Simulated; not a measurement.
# O6HfCs2, r2SCAN: a self-consistent calculation at fixed positions

Program: an electronic-structure code (development build), plane waves with its own PAW datasets. The cell is a known structure type with other elements put in, at an estimated volume, with no exact symmetry. It was generated, and needn't be a real material.

## Input

Lengths are in Å, energies in eV and positions fractional. Keys for the starting density, mixing and convergence are left out.

```yaml
crystal:
  lattice:
    - [0.02879607, 4.3616915, 4.38555684]
    - [4.39653768, 0.0097294, 4.40462351]
    - [4.38014095, 4.36436143, 0.02612614]
  atoms:
    - { symbol: O, position: [0.785052, 0.23034, 0.224185] }
    - { symbol: O, position: [0.226849, 0.750987, 0.247332] }
    - { symbol: O, position: [0.241784, 0.761331, 0.752593] }
    - { symbol: O, position: [0.764161, 0.268952, 0.731914] }
    - { symbol: O, position: [0.250298, 0.248492, 0.747308] }
    - { symbol: O, position: [0.759027, 0.757453, 0.239973] }
    - { symbol: Hf, position: [0.979386, 0.010242, 0.009747] }
    - { symbol: Cs, position: [0.269156, 0.245898, 0.250402] }
    - { symbol: Cs, position: [0.747014, 0.753842, 0.745576] }
kpoints:
  mp_grid: { grid: [4, 4, 4], shift: [0.0, 0.5, 0.5] }
magnetization:
  spin_polarized: false
scf:
  occupations: { method: fermi_dirac }
  lower_state_search: "off"
hamiltonian:
  pseudopotentials: { kind: paw }
  xc: r2scan
basis:
  ecutwfc: 500
```

## Result

- Free energy: -30506.4188 eV per cell, -3389.6021 eV per atom (its zero depends on the PAW datasets)
- Energy extrapolated to zero smearing: -30506.0888 eV per cell
- Valence electrons: 80
- k-points at the start of the run: 32
- Spin: not polarised

Electrons near each atom are the smooth valence density's integral over a sphere (radii in Å: O 0.95, Hf 1.40, Cs 1.40). The spheres may overlap, only waves up to 11 Å⁻¹ are summed, and the values aren't ionic charges.

| Atom | Electrons |
|---|---|
| O 1 | 5.53 |
| O 2 | 5.38 |
| O 3 | 5.34 |
| O 4 | 5.37 |
| O 5 | 5.33 |
| O 6 | 5.41 |
| Hf 7 | 24.42 |
| Cs 8 | 6.70 |
| Cs 9 | 6.70 |

Long-wave Fourier components of the smooth valence density, as its integral over the cell times exp(-iG·r), in electrons:

| h k l | d, Å | Re | Im |
|---|---|---|---|
| 1 1 1 | 5.072 | 24.7 | 0.08 |
| 0 1 0 | 5.057 | 22.7 | -1.36 |
| 0 0 1 | 5.032 | 22.2 | -1.36 |
| 1 0 0 | 5.028 | 23.8 | 2.84 |
| 1 1 0 | 4.382 | 20.9 | 1.40 |
| 0 1 1 | 4.374 | 21.1 | -3.53 |
| 1 0 1 | 4.358 | 21.1 | 0.81 |
| 1 2 1 | 3.112 | 15.1 | -1.73 |
| 2 1 1 | 3.092 | 15.2 | 0.99 |
| 1 1 2 | 3.092 | 15.2 | -2.54 |
| 0 1 -1 | 3.088 | 15.2 | 1.11 |
| 1 -1 0 | 3.083 | 15.0 | 3.15 |
| 1 0 -1 | 3.080 | 14.9 | 4.63 |
| 2 2 1 | 2.650 | 17.2 | 1.08 |

This state isn't known to be the ground state.
